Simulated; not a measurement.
# GdS2Rb, PBE +U: a self-consistent calculation at fixed positions

Program: an electronic-structure code (development build), plane waves with its own PAW datasets. The cell is strained, with displaced atoms. It was generated, and needn't be a real material.

## Input

Lengths are in Å, energies in eV and positions fractional. Keys for the starting density, mixing and convergence are left out.

```yaml
crystal:
  lattice:
    - [2.094634, 3.652417, 0.007625]
    - [-2.078888, 3.643325, 0.007619]
    - [-2.084126, 1.227753, 7.884117]
  atoms:
    - { symbol: Gd, position: [0.516761, 0.985655, 0.505404] }
    - { symbol: S, position: [0.217725, 0.532305, 0.697963] }
    - { symbol: S, position: [0.763368, 0.462753, 0.30291] }
    - { symbol: Rb, position: [0.01567, 0.004598, 0.997964] }
kpoints:
  mp_grid: { grid: [5, 5, 3], shift: [0.5, 0.0, 0.5] }
magnetization:
  spin_polarized: true
scf:
  occupations: { method: fermi_dirac }
hamiltonian:
  pseudopotentials: { kind: paw }
  xc: pbe
  hubbard:
    projectors: all-electron-ortho-atomic
    sites: [{ species: Gd, l: f, u_eff: 6.66 }]
basis:
  ecutwfc: 420
```

## Result

- Free energy: -14410.8183 eV per cell, -3602.7046 eV per atom (its zero depends on the PAW datasets)
- Energy extrapolated to zero smearing: -14410.8183 eV per cell
- Valence electrons: 39
- k-points at the start of the run: 38
- Spin: collinear
- Total spin moment of the cell: about 7.0 μB

Electrons near each atom are the smooth valence density's integral over a sphere (radii in Å: Gd 1.40, S 1.32, Rb 1.40). The spheres may overlap, only waves up to 11 Å⁻¹ are summed, and the values aren't ionic charges. The spin moments are the program's own, from other spheres that don't overlap.

| Atom | Electrons | Spin moment, μB |
|---|---|---|
| Gd 1 | 15.53 | 6.99 |
| S 2 | 5.35 | -0.04 |
| S 3 | 5.31 | -0.04 |
| Rb 4 | 7.47 | 0.00 |

Eigenvalues of the Hubbard occupation matrices (spin up; spin down):

- Gd 1 4f: 1.00 1.00 1.00 1.00 1.00 1.00 1.00; 0.00 0.00 0.00 0.00 0.01 0.01 0.01

Long-wave Fourier components of the smooth valence density, as its integral over the cell times exp(-iG·r), in electrons:

| h k l | d, Å | Re | Im |
|---|---|---|---|
| 0 0 1 | 7.881 | -11.9 | 0.64 |
| 0 0 2 | 3.941 | 11.8 | -0.67 |
| 1 1 0 | 3.603 | -6.21 | -0.42 |
| 1 0 0 | 3.588 | -5.63 | 0.80 |
| 0 1 1 | 3.575 | -5.87 | -0.74 |
| 1 1 1 | 3.490 | 9.97 | -1.62 |
| 1 0 -1 | 3.468 | 9.83 | -1.80 |
| 0 1 0 | 3.456 | 9.86 | 0.80 |
| 1 1 -1 | 3.099 | 20.2 | 0.01 |
| 1 0 1 | 3.096 | 19.9 | -1.55 |
| 0 1 2 | 3.087 | 20.1 | 0.27 |
| 1 1 2 | 2.894 | -3.28 | 0.63 |
| 1 0 -2 | 2.876 | -3.62 | 0.06 |
| 0 1 -1 | 2.869 | -3.38 | -1.35 |

This state isn't known to be the ground state.
